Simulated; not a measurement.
# KAuSn3, HSE06: a self-consistent calculation at fixed positions

Program: an electronic-structure code (development build), plane waves with its own PAW datasets. The cell is a known structure type with other elements put in, then strained and with its atoms displaced. It was generated, and needn't be a real material.

## Input

Lengths are in Å, energies in eV and positions fractional. Keys for the starting density, mixing and convergence are left out.

```yaml
crystal:
  lattice:
    - [-0.044098, 4.916377, 0.041833]
    - [4.741267, -0.044098, -0.000254]
    - [2.348867, 2.389636, -5.410587]
  atoms:
    - { symbol: K, position: [0.014826, 0.026305, 0.011199] }
    - { symbol: Au, position: [0.413144, 0.356869, 0.250192] }
    - { symbol: Sn, position: [0.601557, 0.610646, 0.810213] }
    - { symbol: Sn, position: [0.259147, 0.716883, 0.517358] }
    - { symbol: Sn, position: [0.769918, 0.184016, 0.531155] }
kpoints:
  mp_grid: { grid: [3, 3, 2], shift: [0, 0, 0] }
magnetization:
  spin_polarized: false
scf:
  occupations: { method: cold, width: 0.0719 }
hamiltonian:
  pseudopotentials: { kind: paw }
  xc: hse06
basis:
  ecutwfc: 420
```

## Result

The hybrid ran on the mesh above. Its free energy and density were then corrected to a 4×4×4 mesh, by adding the change that a PBE run showed between the two meshes.

- Free energy: -32775.9219 eV per cell, -6555.1844 eV per atom (its zero depends on the PAW datasets)
- Valence electrons: 70
- k-points at the start of the run: 10
- Spin: not polarised

Electrons near each atom are the smooth valence density's integral over a sphere (radii in Å: K 1.40, Au 1.40, Sn 1.40). The spheres may overlap, only waves up to 11 Å⁻¹ are summed, and the values aren't ionic charges.

| Atom | Electrons |
|---|---|
| K 1 | 7.88 |
| Au 2 | 18.06 |
| Sn 3 | 12.58 |
| Sn 4 | 12.28 |
| Sn 5 | 12.33 |

Long-wave Fourier components of the smooth valence density, as its integral over the cell times exp(-iG·r), in electrons:

| h k l | d, Å | Re | Im |
|---|---|---|---|
| 0 0 1 | 5.431 | -11.3 | -2.57 |
| 1 0 0 | 4.507 | -14.3 | -2.20 |
| 1 0 1 | 4.450 | -12.0 | 6.68 |
| 0 1 0 | 4.345 | -8.94 | -5.42 |
| 0 1 1 | 4.345 | -15.9 | 2.59 |
| 1 -1 0 | 3.444 | 10.4 | 3.47 |
| 1 1 1 | 3.381 | 8.98 | -5.89 |
| 1 0 -1 | 2.939 | 13.1 | -2.19 |
| 1 -1 -1 | 2.924 | 27.6 | 0.26 |
| 1 -1 1 | 2.893 | 16.5 | -11.3 |
| 1 0 2 | 2.892 | 17.6 | -3.74 |
| 1 1 0 | 2.886 | 23.2 | 5.74 |
| 0 1 -1 | 2.877 | 14.1 | -1.05 |
| 0 1 2 | 2.877 | 12.9 | -0.48 |

This state isn't known to be the ground state.
